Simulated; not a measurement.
# S2NiLi2, a composed functional: a self-consistent calculation at fixed positions

Program: an electronic-structure code (development build), plane waves with its own PAW datasets. The cell is a known structure type with other elements put in, at an estimated volume. It was generated, and needn't be a real material.

## Input

Lengths are in Å, energies in eV and positions fractional. Keys for the starting density, mixing and convergence are left out.

```yaml
crystal:
  lattice:
    - [0.0, 0.0, 2.95639147]
    - [4.00818431, -2.97669625, 1.47819624]
    - [4.00818431, 2.97669625, -1.47819624]
  atoms:
    - { symbol: S, position: [0.705, 0.795, 0.205] }
    - { symbol: S, position: [0.295, 0.205, 0.795] }
    - { symbol: Ni, position: [0.0, 0.0, 0.0], spin: 2.0 }
    - { symbol: Li, position: [0.5, 0.685, 0.685] }
    - { symbol: Li, position: [0.5, 0.315, 0.315] }
kpoints:
  mp_grid: { grid: [4, 2, 2], shift: [0, 0, 0] }
magnetization:
  spin_polarized: true
scf:
  occupations: { method: methfessel_paxton, width: 0.0286 }
hamiltonian:
  pseudopotentials: { kind: paw }
  xc: { preset: r2scan0, exx: 0.186 }
basis:
  ecutwfc: 500
```

## Result

The hybrid ran on the mesh above. Its free energy and density were then corrected to a 7×4×4 mesh, by adding the change that an r2SCAN run showed between the two meshes.

- Free energy: -8066.8504 eV per cell, -1613.3701 eV per atom (its zero depends on the PAW datasets)
- Valence electrons: 36
- k-points at the start of the run: 9
- Spin: collinear, with every site's spin moment under 0.01 μB

Electrons near each atom are the smooth valence density's integral over a sphere (radii in Å: S 1.32, Ni 1.38, Li 1.40). The spheres may overlap, only waves up to 11 Å⁻¹ are summed, and the values aren't ionic charges.

| Atom | Electrons |
|---|---|
| S 1 | 6.22 |
| S 2 | 6.22 |
| Ni 3 | 19.83 |
| Li 4 | 2.54 |
| Li 5 | 2.54 |

Long-wave Fourier components of the smooth valence density, as its integral over the cell times exp(-iG·r), in electrons:

| h k l | d, Å | Re | Im |
|---|---|---|---|
| 0 0 1 | 4.779 | 16.6 | 0.00 |
| 0 1 0 | 4.779 | 16.6 | 0.00 |
| 0 1 1 | 4.008 | 20.1 | 0.00 |
| 0 1 -1 | 2.977 | 12.7 | 0.00 |
| 1 0 -1 | 2.774 | 9.81 | 0.00 |
| 1 1 0 | 2.774 | 9.81 | 0.00 |
| 1 0 0 | 2.648 | 8.36 | 0.00 |
| 1 1 -1 | 2.648 | 8.37 | 0.00 |
| 0 1 2 | 2.438 | 16.1 | 0.00 |
| 0 2 1 | 2.438 | 16.1 | 0.00 |
| 0 0 2 | 2.390 | 7.16 | 0.00 |
| 0 2 0 | 2.390 | 7.16 | 0.00 |
| 1 0 -2 | 2.209 | 12.9 | 0.00 |
| 1 1 1 | 2.209 | 12.9 | 0.00 |

This state isn't known to be the ground state.
